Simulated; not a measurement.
# AgZr, PBE: a self-consistent calculation at fixed positions

Program: an electronic-structure code (development build), plane waves with its own PAW datasets. The cell is a known structure type with other elements put in, at an estimated volume. It was generated, and needn't be a real material.

## Input

Lengths are in Å, energies in eV and positions fractional. Keys for the starting density, mixing and convergence are left out.

```yaml
crystal:
  lattice:
    - [3.221004, 0.0, 0.0]
    - [0.0, 3.221004, 0.0]
    - [0.0, 0.0, 3.221004]
  atoms:
    - { symbol: Ag, position: [0.0, 0.0, 0.0] }
    - { symbol: Zr, position: [0.5, 0.5, 0.5] }
kpoints:
  mp_grid: { grid: [6, 6, 6], shift: [0.0, 0.0, 0.0] }
magnetization:
  spin_polarized: false
scf:
  occupations: { method: fermi_dirac }
  lower_state_search: "off"
hamiltonian:
  pseudopotentials: { kind: paw }
  xc: pbe
basis:
  ecutwfc: 420
```

## Result

- Free energy: -11773.7454 eV per cell, -5886.8727 eV per atom (its zero depends on the PAW datasets)
- Energy extrapolated to zero smearing: -11773.7070 eV per cell
- Valence electrons: 31
- k-points at the start of the run: 20
- Spin: not polarised

Electrons near each atom are the smooth valence density's integral over a sphere (radii in Å: Ag 1.40, Zr 1.40). The spheres may overlap, only waves up to 11 Å⁻¹ are summed, and the values aren't ionic charges.

| Atom | Electrons |
|---|---|
| Ag 1 | 18.54 |
| Zr 2 | 10.28 |

Long-wave Fourier components of the smooth valence density, as the integral over the cell of the density times exp(-iG·r), in electrons:

| h k l | d, Å | Re | Im |
|---|---|---|---|
| 0 0 1 | 3.221 | 6.82 | 0.00 |
| 0 1 0 | 3.221 | 6.82 | 0.00 |
| 1 0 0 | 3.221 | 6.82 | 0.00 |
| 0 1 1 | 2.278 | 13.8 | 0.00 |
| 0 1 -1 | 2.278 | 13.8 | 0.00 |
| 1 0 1 | 2.278 | 13.8 | 0.00 |
| 1 0 -1 | 2.278 | 13.8 | 0.00 |
| 1 1 0 | 2.278 | 13.8 | 0.00 |
| 1 -1 0 | 2.278 | 13.8 | 0.00 |
| 1 1 1 | 1.860 | 4.69 | 0.00 |
| 1 1 -1 | 1.860 | 4.69 | 0.00 |
| 1 -1 1 | 1.860 | 4.69 | 0.00 |
| 1 -1 -1 | 1.860 | 4.69 | 0.00 |
| 0 0 2 | 1.611 | 7.67 | 0.00 |

This state isn't known to be the ground state.
